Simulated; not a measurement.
# La2Br6, PBE: a self-consistent calculation at fixed positions

Program: an electronic-structure code (development build), plane waves with its own PAW datasets. The cell is a known structure type with other elements put in, then strained and with its atoms displaced. It was generated, and needn't be a real material.

## Input

Lengths are in Å, energies in eV and positions fractional. Keys for the starting density, mixing and convergence are left out.

```yaml
crystal:
  lattice:
    - [3.855021, 6.670457, 0.030594]
    - [-3.892662, 6.692189, 0.046106]
    - [-0.008803, 0.025131, 4.379178]
  atoms:
    - { symbol: La, position: [0.343607, 0.330441, 0.242384] }
    - { symbol: La, position: [0.650638, 0.673245, 0.74795] }
    - { symbol: Br, position: [0.380414, 0.904544, 0.221135] }
    - { symbol: Br, position: [0.119547, 0.297856, 0.717553] }
    - { symbol: Br, position: [0.693381, 0.386936, 0.284766] }
    - { symbol: Br, position: [0.617587, 0.085898, 0.745726] }
    - { symbol: Br, position: [0.927872, 0.710107, 0.263711] }
    - { symbol: Br, position: [0.298797, 0.607616, 0.720717] }
kpoints:
  mp_grid: { grid: [3, 3, 4], shift: [0.0, 0.0, 0.5] }
magnetization:
  spin_polarized: false
scf:
  occupations: { method: gaussian, width: 0.013 }
  lower_state_search: "off"
hamiltonian:
  pseudopotentials: { kind: paw }
  xc: pbe
basis:
  ecutwfc: 420
```

## Result

- Free energy: -29214.3350 eV per cell, -3651.7919 eV per atom (its zero depends on the PAW datasets)
- Energy extrapolated to zero smearing: -29214.3350 eV per cell
- Valence electrons: 64
- k-points at the start of the run: 18
- Spin: not polarised

Electrons near each atom are the smooth valence density's integral over a sphere (radii in Å: La 1.40, Br 1.40). The spheres may overlap, only waves up to 11 Å⁻¹ are summed, and the values aren't ionic charges.

| Atom | Electrons |
|---|---|
| La 1 | 8.23 |
| La 2 | 8.15 |
| Br 3 | 6.17 |
| Br 4 | 6.20 |
| Br 5 | 6.18 |
| Br 6 | 6.18 |
| Br 7 | 6.12 |
| Br 8 | 6.20 |

Long-wave Fourier components of the smooth valence density, as its integral over the cell times exp(-iG·r), in electrons:

| h k l | d, Å | Re | Im |
|---|---|---|---|
| 0 1 0 | 6.719 | -10.4 | 0.31 |
| 1 0 0 | 6.686 | -12.6 | -1.79 |
| 1 1 0 | 6.681 | -9.58 | 1.89 |
| 0 0 1 | 4.379 | -2.27 | 0.01 |
| 1 -1 0 | 3.874 | 2.95 | 0.21 |
| 1 2 0 | 3.871 | 2.49 | 0.28 |
| 2 1 0 | 3.852 | 1.33 | 2.85 |
| 0 1 1 | 3.684 | -0.62 | 0.78 |
| 1 1 1 | 3.682 | 2.20 | -1.50 |
| 1 0 1 | 3.667 | -3.27 | -1.31 |
| 1 0 -1 | 3.659 | 1.43 | 0.25 |
| 0 1 -1 | 3.653 | 4.51 | 0.67 |
| 1 1 -1 | 3.643 | -3.42 | 0.79 |
| 0 2 0 | 3.359 | -6.88 | 0.65 |

This state isn't known to be the ground state.
